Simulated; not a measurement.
# HCr, r2SCAN: a self-consistent calculation at fixed positions

Program: an electronic-structure code (development build), plane waves with its own PAW datasets. The cell is a known structure type with other elements put in, at an estimated volume. It was generated, and needn't be a real material.

## Input

Lengths are in Å, energies in eV and positions fractional. Keys for the starting density, mixing and convergence are left out.

```yaml
crystal:
  lattice:
    - [0.0, 2.24714, 2.24714]
    - [2.24714, 0.0, 2.24714]
    - [2.24714, 2.24714, 0.0]
  atoms:
    - { symbol: H, position: [0.0, 0.0, 0.0] }
    - { symbol: Cr, position: [0.5, 0.5, 0.5] }
kpoints:
  mp_grid: { grid: [7, 7, 7], shift: [0.0, 0.0, 0.0] }
magnetization:
  spin_polarized: false
scf:
  occupations: { method: fermi_dirac }
  lower_state_search: "off"
hamiltonian:
  pseudopotentials: { kind: paw }
  xc: r2scan
basis:
  ecutwfc: 500
```

## Result

- Free energy: -3396.2215 eV per cell, -1698.1108 eV per atom (its zero depends on the PAW datasets)
- Energy extrapolated to zero smearing: -3396.1784 eV per cell
- Valence electrons: 15
- k-points at the start of the run: 20
- Spin: not polarised

Electrons near each atom are the smooth valence density's integral over a sphere (radii in Å: H 0.66, Cr 1.40). The spheres may overlap, only waves up to 11 Å⁻¹ are summed, and the values aren't ionic charges.

| Atom | Electrons |
|---|---|
| H 1 | 0.58 |
| Cr 2 | 12.82 |

Long-wave Fourier components of the smooth valence density, as its integral over the cell times exp(-iG·r), in electrons:

| h k l | d, Å | Re | Im |
|---|---|---|---|
| 0 0 1 | 2.595 | -7.81 | 0.00 |
| 0 1 0 | 2.595 | -7.81 | 0.00 |
| 1 0 0 | 2.595 | -7.81 | 0.00 |
| 1 1 1 | 2.595 | -7.81 | 0.00 |
| 0 1 1 | 2.247 | 7.82 | 0.00 |
| 1 0 1 | 2.247 | 7.82 | 0.00 |
| 1 1 0 | 2.247 | 7.82 | 0.00 |
| 0 1 -1 | 1.589 | 5.23 | 0.00 |
| 1 0 -1 | 1.589 | 5.23 | 0.00 |
| 1 1 2 | 1.589 | 5.23 | 0.00 |
| 1 2 1 | 1.589 | 5.23 | 0.00 |
| 1 -1 0 | 1.589 | 5.23 | 0.00 |
| 2 1 1 | 1.589 | 5.23 | 0.00 |
| 0 1 2 | 1.355 | -3.57 | 0.00 |

This state isn't known to be the ground state.
